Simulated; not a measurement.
# C4B4Y2, PBE: a self-consistent calculation at fixed positions

Program: an electronic-structure code (development build), plane waves with its own PAW datasets. The cell is a known structure type with other elements put in, then strained and with its atoms displaced. It was generated, and needn't be a real material.

## Input

Lengths are in Å, energies in eV and positions fractional. Keys for the starting density, mixing and convergence are left out.

```yaml
crystal:
  lattice:
    - [5.497731, 0.011141, -0.037902]
    - [0.011141, 5.401062, 0.116944]
    - [-0.025401, 0.078373, 3.659149]
  atoms:
    - { symbol: C, position: [0.166343, 0.65786, 0.478662] }
    - { symbol: C, position: [0.32282, 0.180244, 0.51691] }
    - { symbol: C, position: [0.824091, 0.324943, 0.502959] }
    - { symbol: C, position: [0.655421, 0.836335, 0.46988] }
    - { symbol: B, position: [0.359405, 0.827654, 0.5397] }
    - { symbol: B, position: [0.153066, 0.372141, 0.486985] }
    - { symbol: B, position: [0.645083, 0.126476, 0.528747] }
    - { symbol: B, position: [0.857386, 0.633735, 0.469589] }
    - { symbol: "Y", position: [0.013501, 0.009782, 0.982366] }
    - { symbol: "Y", position: [0.49966, 0.51429, 0.028619] }
kpoints:
  mp_grid: { grid: [4, 4, 5], shift: [0.0, 0.5, 0.0] }
magnetization:
  spin_polarized: false
scf:
  occupations: { method: fermi_dirac, width: 0.0408 }
  lower_state_search: "off"
hamiltonian:
  pseudopotentials: { kind: paw }
  xc: pbe
basis:
  ecutwfc: 420
```

## Result

- Free energy: -9327.2797 eV per cell, -932.7280 eV per atom (its zero depends on the PAW datasets)
- Energy extrapolated to zero smearing: -9327.2760 eV per cell
- Valence electrons: 50
- k-points at the start of the run: 40
- Spin: not polarised

Electrons near each atom are the smooth valence density's integral over a sphere (radii in Å: C 1.06, B 1.15, Y 1.40). The spheres may overlap, only waves up to 11 Å⁻¹ are summed, and the values aren't ionic charges.

| Atom | Electrons |
|---|---|
| C 1 | 4.38 |
| C 2 | 4.16 |
| C 3 | 4.17 |
| C 4 | 4.22 |
| B 5 | 3.64 |
| B 6 | 3.92 |
| B 7 | 3.67 |
| B 8 | 3.48 |
| Y 9 | 8.90 |
| Y 10 | 8.98 |

Long-wave Fourier components of the smooth valence density, as its integral over the cell times exp(-iG·r), in electrons:

| h k l | d, Å | Re | Im |
|---|---|---|---|
| 1 0 0 | 5.497 | -0.37 | -0.95 |
| 0 1 0 | 5.397 | -0.65 | 0.32 |
| 1 1 0 | 3.860 | 7.80 | -1.13 |
| 1 -1 0 | 3.843 | 7.53 | 1.57 |
| 0 0 1 | 3.656 | -5.50 | -0.74 |
| 0 1 1 | 3.090 | 1.59 | 2.51 |
| 1 0 -1 | 3.064 | -0.39 | -1.27 |
| 1 0 1 | 3.025 | 0.68 | 0.69 |
| 0 1 -1 | 2.968 | -0.53 | -1.87 |
| 2 0 0 | 2.749 | 3.34 | -1.19 |
| 1 -1 -1 | 2.704 | 12.5 | 0.18 |
| 0 2 0 | 2.699 | 3.51 | -1.57 |
| 1 1 1 | 2.683 | 12.9 | -1.22 |
| 1 1 -1 | 2.627 | 11.8 | -1.56 |

This state isn't known to be the ground state.
